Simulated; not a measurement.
# PbCe3OI2Ba2H2, PBE: a self-consistent calculation at fixed positions

Program: an electronic-structure code (development build), plane waves with its own PAW datasets. The cell is a stack of two films. It was generated, and needn't be a real material.

## Input

Lengths are in Å, energies in eV and positions fractional. Keys for the starting density, mixing and convergence are left out.

```yaml
crystal:
  lattice:
    - [4.828787, 0.027291, 0.070736]
    - [-0.027291, -5.084299, 0.109519]
    - [0.18966, -0.293644, 12.724091]
  atoms:
    - { symbol: Pb, position: [0.86437, 0.422063, 0.095907] }
    - { symbol: Ce, position: [0.440827, 0.31175, 0.295045] }
    - { symbol: Ce, position: [0.429762, 0.89586, 0.109216] }
    - { symbol: Ce, position: [0.909312, 0.818898, 0.296232] }
    - { symbol: O, position: [0.358619, 0.894053, 0.328864] }
    - { symbol: I, position: [0.916142, 0.979634, 0.821726] }
    - { symbol: I, position: [0.39678, 0.447111, 0.653751] }
    - { symbol: Ba, position: [0.885425, 0.977246, 0.563967] }
    - { symbol: Ba, position: [0.439102, 0.511382, 0.90413] }
    - { symbol: H, position: [0.866287, 0.491378, 0.481284] }
    - { symbol: H, position: [0.398, 0.035463, 0.478528] }
kpoints:
  mp_grid: { grid: [4, 4, 2], shift: [0.0, 0.0, 0.0] }
magnetization:
  spin_polarized: false
scf:
  occupations: { method: fermi_dirac }
  lower_state_search: "off"
hamiltonian:
  pseudopotentials: { kind: paw }
  xc: pbe
basis:
  ecutwfc: 420
```

## Result

- Free energy: -59163.5261 eV per cell, -5378.5024 eV per atom (its zero depends on the PAW datasets)
- Energy extrapolated to zero smearing: -59163.1621 eV per cell
- Valence electrons: 112
- k-points at the start of the run: 20
- Spin: not polarised

Electrons near each atom are the smooth valence density's integral over a sphere (radii in Å: Pb 1.40, Ce 1.40, O 0.95, I 1.40, Ba 1.40, H 0.66). The spheres may overlap, only waves up to 11 Å⁻¹ are summed, and the values aren't ionic charges.

| Atom | Electrons |
|---|---|
| Pb 1 | 12.18 |
| Ce 2 | 9.46 |
| Ce 3 | 9.44 |
| Ce 4 | 9.46 |
| O 5 | 5.64 |
| I 6 | 15.14 |
| I 7 | 15.15 |
| Ba 8 | 7.36 |
| Ba 9 | 7.42 |
| H 10 | 0.58 |
| H 11 | 0.61 |

Long-wave Fourier components of the smooth valence density, as its integral over the cell times exp(-iG·r), in electrons:

| h k l | d, Å | Re | Im |
|---|---|---|---|
| 0 0 1 | 12.711 | 5.53 | -4.67 |
| 0 0 2 | 6.355 | -17.6 | -5.94 |
| 0 1 0 | 5.080 | 1.91 | 1.34 |
| 1 0 0 | 4.827 | -4.55 | 2.53 |
| 0 1 1 | 4.792 | 1.73 | -1.17 |
| 0 1 -1 | 4.646 | -6.89 | 3.25 |
| 1 0 1 | 4.558 | 5.21 | 11.9 |
| 1 0 -1 | 4.468 | 4.40 | 3.26 |
| 0 0 3 | 4.237 | 4.99 | 3.90 |
| 0 1 2 | 4.058 | -14.1 | 17.0 |
| 1 0 2 | 3.901 | 0.04 | 11.3 |
| 0 1 -2 | 3.884 | 1.35 | -20.0 |
| 1 0 -2 | 3.790 | 2.25 | -3.74 |
| 1 -1 0 | 3.521 | 18.3 | 0.87 |

This state isn't known to be the ground state.
